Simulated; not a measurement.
# Ni2Pt2Sr2, PBE with spin-orbit coupling: a self-consistent calculation at fixed positions

Program: an electronic-structure code (development build), plane waves with its own PAW datasets. The cell is a known structure type with other elements put in, then strained and with its atoms displaced. It was generated, and needn't be a real material.

## Input

Lengths are in Å, energies in eV and positions fractional. Keys for the starting density, mixing and convergence are left out.

```yaml
crystal:
  lattice:
    - [3.936928, 0.000454, -0.000162]
    - [1.967529, -8.099612, -0.000552]
    - [0.000154, -0.000218, -3.751369]
  atoms:
    - { symbol: Ni, position: [0.276107, 0.415742, 0.75237], spin: 2, spin_axis: [1.0, 0.00012, -4.0e-05] }
    - { symbol: Ni, position: [0.694788, 0.589125, 0.248225], spin: 2, spin_axis: [1.0, 0.00012, -4.0e-05] }
    - { symbol: Pt, position: [0.45683, 0.07993, 0.756262] }
    - { symbol: Pt, position: [0.517874, 0.924569, 0.2471] }
    - { symbol: Sr, position: [0.101075, 0.803355, 0.750582] }
    - { symbol: Sr, position: [0.91172, 0.200955, 0.253686] }
kpoints:
  mp_grid: { grid: [5, 3, 5], shift: [0.5, 0.0, 0.5] }
magnetization:
  noncollinear: true
  spin_orbit: true
scf:
  occupations: { method: fermi_dirac, width: 0.0944 }
hamiltonian:
  pseudopotentials: { kind: paw_fr }
  xc: pbe
basis:
  ecutwfc: 420
```

## Result

- Free energy: -43882.1657 eV per cell, -7313.6943 eV per atom (its zero depends on the PAW datasets)
- Energy extrapolated to zero smearing: -43882.0563 eV per cell
- Valence electrons: 92
- k-points at the start of the run: 75
- Spin: spinor wavefunctions
- Total spin moment of the cell: about (0.0, -1.0, 0.0) μB

Electrons near each atom are the smooth valence density's integral over a sphere (radii in Å: Ni 1.38, Pt 1.40, Sr 1.40). The spheres may overlap, only waves up to 11 Å⁻¹ are summed, and the values aren't ionic charges. The spin moments are the program's own, under a smooth weight round each atom that overlaps its neighbours', so an atom can show some of a neighbour's spin and they needn't add up to the total.

| Atom | Electrons | Spin moment (x, y, z), μB |
|---|---|---|
| Ni 1 | 17.16 | 0.00, -0.48, -0.01 |
| Ni 2 | 17.16 | 0.00, -0.48, -0.01 |
| Pt 3 | 17.71 | 0.00, -0.02, 0.00 |
| Pt 4 | 17.71 | 0.00, -0.02, 0.00 |
| Sr 5 | 8.32 | 0.00, 0.01, 0.00 |
| Sr 6 | 8.32 | 0.00, 0.01, 0.00 |

Long-wave Fourier components of the smooth valence density, as its integral over the cell times exp(-iG·r), in electrons:

| h k l | d, Å | Re | Im |
|---|---|---|---|
| 0 1 0 | 8.100 | 5.55 | -0.04 |
| 0 2 0 | 4.050 | 19.2 | -0.59 |
| 1 0 0 | 3.826 | -23.3 | -3.14 |
| 1 1 0 | 3.825 | -24.1 | -2.81 |
| 0 0 1 | 3.751 | 1.02 | -0.01 |
| 0 1 1 | 3.404 | 16.4 | -0.27 |
| 0 1 -1 | 3.404 | -15.9 | 0.24 |
| 1 -1 0 | 3.182 | -0.37 | 0.54 |
| 1 2 0 | 3.181 | 1.35 | 0.64 |
| 0 2 1 | 2.752 | -11.1 | 0.29 |
| 0 2 -1 | 2.752 | 12.1 | -0.45 |
| 0 3 0 | 2.700 | -2.97 | 0.11 |
| 1 0 1 | 2.679 | 32.1 | 2.19 |
| 1 1 1 | 2.679 | -35.6 | -1.85 |

This state isn't known to be the ground state.
